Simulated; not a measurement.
# Ca2Cu2F8, r2SCAN: a self-consistent calculation at fixed positions

Program: an electronic-structure code (development build), plane waves with its own PAW datasets. The cell is strained, with displaced atoms. It was generated, and needn't be a real material.

## Input

Lengths are in Å, energies in eV and positions fractional. Keys for the starting density, mixing and convergence are left out.

```yaml
crystal:
  lattice:
    - [0.004237, 5.386882, -0.02828]
    - [5.455146, 0.004237, 0.014813]
    - [2.715476, 2.722697, -5.201317]
  atoms:
    - { symbol: Ca, position: [0.241456, 0.257245, 0.528824] }
    - { symbol: Ca, position: [0.751757, 0.743003, 0.506605] }
    - { symbol: Cu, position: [0.512868, 0.995088, 0.989359] }
    - { symbol: Cu, position: [0.999602, 0.503242, 0.020698] }
    - { symbol: F, position: [0.824437, 0.309983, 0.742562] }
    - { symbol: F, position: [0.316462, 0.484128, 0.705607] }
    - { symbol: F, position: [0.428319, 0.915289, 0.744323] }
    - { symbol: F, position: [0.939289, 0.832016, 0.758035] }
    - { symbol: F, position: [0.668589, 0.521212, 0.269813] }
    - { symbol: F, position: [0.179097, 0.697312, 0.274379] }
    - { symbol: F, position: [0.060488, 0.180143, 0.262777] }
    - { symbol: F, position: [0.522306, 0.028305, 0.285171] }
kpoints:
  mp_grid: { grid: [4, 4, 4], shift: [0.5, 0.0, 0.5] }
magnetization:
  spin_polarized: false
scf:
  occupations: { method: fermi_dirac }
  lower_state_search: "off"
hamiltonian:
  pseudopotentials: { kind: paw }
  xc: r2scan
basis:
  ecutwfc: 500
```

## Result

- Free energy: -23395.2942 eV per cell, -1949.6078 eV per atom (its zero depends on the PAW datasets)
- Energy extrapolated to zero smearing: -23395.1687 eV per cell
- Valence electrons: 114
- k-points at the start of the run: 32
- Spin: not polarised

Electrons near each atom are the smooth valence density's integral over a sphere (radii in Å: Ca 1.40, Cu 1.40, F 0.96). The spheres may overlap, only waves up to 11 Å⁻¹ are summed, and the values aren't ionic charges.

| Atom | Electrons |
|---|---|
| Ca 1 | 8.66 |
| Ca 2 | 8.54 |
| Cu 3 | 18.45 |
| Cu 4 | 18.57 |
| F 5 | 6.75 |
| F 6 | 6.76 |
| F 7 | 6.73 |
| F 8 | 6.73 |
| F 9 | 6.75 |
| F 10 | 6.74 |
| F 11 | 6.72 |
| F 12 | 6.71 |

Long-wave Fourier components of the smooth valence density, as its integral over the cell times exp(-iG·r), in electrons:

| h k l | d, Å | Re | Im |
|---|---|---|---|
| 0 0 1 | 5.194 | 12.4 | 0.67 |
| 0 1 0 | 4.841 | -0.10 | 3.07 |
| 0 1 1 | 4.819 | 0.80 | 3.89 |
| 1 0 1 | 4.803 | 1.06 | 1.10 |
| 1 0 0 | 4.762 | 0.21 | -0.89 |
| 1 1 1 | 3.836 | -25.9 | 2.14 |
| 1 -1 0 | 3.830 | -26.5 | 2.61 |
| 1 -1 1 | 3.099 | -43.0 | 1.54 |
| 1 1 2 | 3.091 | -42.1 | 7.56 |
| 1 1 0 | 3.080 | -36.4 | -2.32 |
| 1 -1 -1 | 3.066 | -35.1 | -1.79 |
| 0 1 -1 | 2.931 | 2.91 | -1.58 |
| 1 0 2 | 2.927 | -4.37 | -2.70 |
| 0 1 2 | 2.916 | -4.16 | 8.70 |

This state isn't known to be the ground state.
